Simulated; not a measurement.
# Sr2Y2Br2, HSE06: a self-consistent calculation at fixed positions

Program: an electronic-structure code (development build), plane waves with its own PAW datasets. The cell is a known structure type with other elements put in, then strained and with its atoms displaced. It was generated, and needn't be a real material.

## Input

Lengths are in Å, energies in eV and positions fractional. Keys for the starting density, mixing and convergence are left out.

```yaml
crystal:
  lattice:
    - [2.572737, 4.444482, 0.029783]
    - [-2.545751, 4.428901, -0.009376]
    - [0.062282, 0.018739, 8.142059]
  atoms:
    - { symbol: Sr, position: [0.675074, 0.629433, 0.470444] }
    - { symbol: Sr, position: [0.385866, 0.269004, 0.975338] }
    - { symbol: "Y", position: [0.917266, 0.07759, 0.231825] }
    - { symbol: "Y", position: [0.997369, 0.063649, 0.731657] }
    - { symbol: Br, position: [0.692732, 0.696417, 0.067541] }
    - { symbol: Br, position: [0.366748, 0.350112, 0.555763] }
kpoints:
  mp_grid: { grid: [3, 3, 1], shift: [0, 0, 0] }
magnetization:
  spin_polarized: false
scf:
  occupations: { method: fermi_dirac, width: 0.0159 }
hamiltonian:
  pseudopotentials: { kind: paw }
  xc: hse06
basis:
  ecutwfc: 420
```

## Result

The hybrid ran on the mesh above. Its free energy and density were then corrected to a 4×4×3 mesh, by adding the change that a PBE run showed between the two meshes.

- Free energy: -20365.2079 eV per cell, -3394.2013 eV per atom (its zero depends on the PAW datasets)
- Valence electrons: 56
- k-points at the start of the run: 5
- Spin: not polarised

Electrons near each atom are the smooth valence density's integral over a sphere (radii in Å: Sr 1.40, Y 1.40, Br 1.40). The spheres may overlap, only waves up to 11 Å⁻¹ are summed, and the values aren't ionic charges.

| Atom | Electrons |
|---|---|
| Sr 1 | 8.17 |
| Sr 2 | 8.19 |
| Y 3 | 8.82 |
| Y 4 | 8.77 |
| Br 5 | 6.18 |
| Br 6 | 6.15 |

Long-wave Fourier components of the smooth valence density, as its integral over the cell times exp(-iG·r), in electrons:

| h k l | d, Å | Re | Im |
|---|---|---|---|
| 0 0 1 | 8.141 | -0.13 | -0.69 |
| 1 0 0 | 4.445 | 1.05 | 6.20 |
| 1 1 0 | 4.437 | 3.82 | -1.80 |
| 0 1 0 | 4.422 | 3.78 | -7.49 |
| 0 0 2 | 4.071 | 4.42 | -4.88 |
| 1 0 1 | 3.927 | 6.65 | -1.97 |
| 0 1 -1 | 3.904 | 0.63 | -4.16 |
| 1 1 1 | 3.903 | -4.91 | 4.91 |
| 1 1 -1 | 3.888 | -1.96 | 4.28 |
| 1 0 -1 | 3.876 | -7.83 | -2.67 |
| 0 1 1 | 3.868 | 8.09 | -2.93 |
| 1 0 2 | 3.026 | -15.8 | -3.44 |
| 0 1 -2 | 3.011 | -13.9 | 4.65 |
| 1 1 2 | 3.006 | -14.7 | 0.65 |

This state isn't known to be the ground state.
